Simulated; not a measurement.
# GeHK2Se4, a composed functional: a self-consistent calculation at fixed positions

Program: an electronic-structure code (development build), plane waves with its own PAW datasets. The cell is a known structure type with other elements put in, then strained and with its atoms displaced. It was generated, and needn't be a real material.

## Input

Lengths are in Å, energies in eV and positions fractional. Keys for the starting density, mixing and convergence are left out.

```yaml
crystal:
  lattice:
    - [-3.800664, 3.787228, 3.365286]
    - [3.740972, -3.827104, 3.342282]
    - [3.939659, 3.966099, -3.411579]
  atoms:
    - { symbol: Ge, position: [0.485652, 0.479215, 0.986076] }
    - { symbol: H, position: [0.99521, 0.95124, 0.005603] }
    - { symbol: K, position: [0.532078, 0.004695, 0.501711] }
    - { symbol: K, position: [0.988328, 0.514765, 0.463523] }
    - { symbol: Se, position: [0.51757, 0.537775, 0.666335] }
    - { symbol: Se, position: [0.435925, 0.100671, 0.012424] }
    - { symbol: Se, position: [0.896742, 0.888737, 0.325524] }
    - { symbol: Se, position: [0.107653, 0.449409, 0.017989] }
kpoints:
  mp_grid: { grid: [4, 4, 3], shift: [0.0, 0.0, 0.0] }
magnetization:
  spin_polarized: false
scf:
  occupations: { method: tetrahedron }
  lower_state_search: "off"
hamiltonian:
  pseudopotentials: { kind: paw }
  xc: { exchange: { rpw86: 0.63, rpbe: 0.37 }, correlation: lyp }
basis:
  ecutwfc: 420
```

## Result

- Free energy: -29408.1548 eV per cell, -3676.0194 eV per atom (its zero depends on the PAW datasets)
- Valence electrons: 97
- k-points at the start of the run: 26
- Spin: not polarised

Electrons near each atom are the smooth valence density's integral over a sphere (radii in Å: Ge 1.40, H 0.66, K 1.40, Se 1.40). The spheres may overlap, only waves up to 11 Å⁻¹ are summed, and the values aren't ionic charges.

| Atom | Electrons |
|---|---|
| Ge 1 | 13.19 |
| H 2 | 0.43 |
| K 3 | 7.87 |
| K 4 | 7.90 |
| Se 5 | 15.01 |
| Se 6 | 14.94 |
| Se 7 | 14.93 |
| Se 8 | 14.94 |

Long-wave Fourier components of the smooth valence density, as its integral over the cell times exp(-iG·r), in electrons:

| h k l | d, Å | Re | Im |
|---|---|---|---|
| 0 0 1 | 5.554 | 13.2 | -3.58 |
| 1 -1 0 | 5.358 | 11.9 | 0.12 |
| 0 1 -1 | 5.100 | -15.4 | -0.02 |
| 1 0 -1 | 5.095 | -15.9 | 3.13 |
| 1 0 0 | 5.043 | -15.4 | -3.33 |
| 0 1 0 | 5.007 | -15.7 | -1.19 |
| 1 -1 1 | 3.875 | -3.53 | 1.64 |
| 1 -1 -1 | 3.838 | 0.05 | -4.56 |
| 1 1 -1 | 3.353 | -21.7 | -6.80 |
| 0 1 -2 | 3.134 | -4.10 | -29.5 |
| 1 0 -2 | 3.123 | -4.09 | -32.4 |
| 1 0 1 | 3.087 | -5.18 | -36.9 |
| 0 1 1 | 3.069 | -5.79 | -31.9 |
| 1 -2 1 | 3.042 | -8.59 | -35.3 |

This state isn't known to be the ground state.
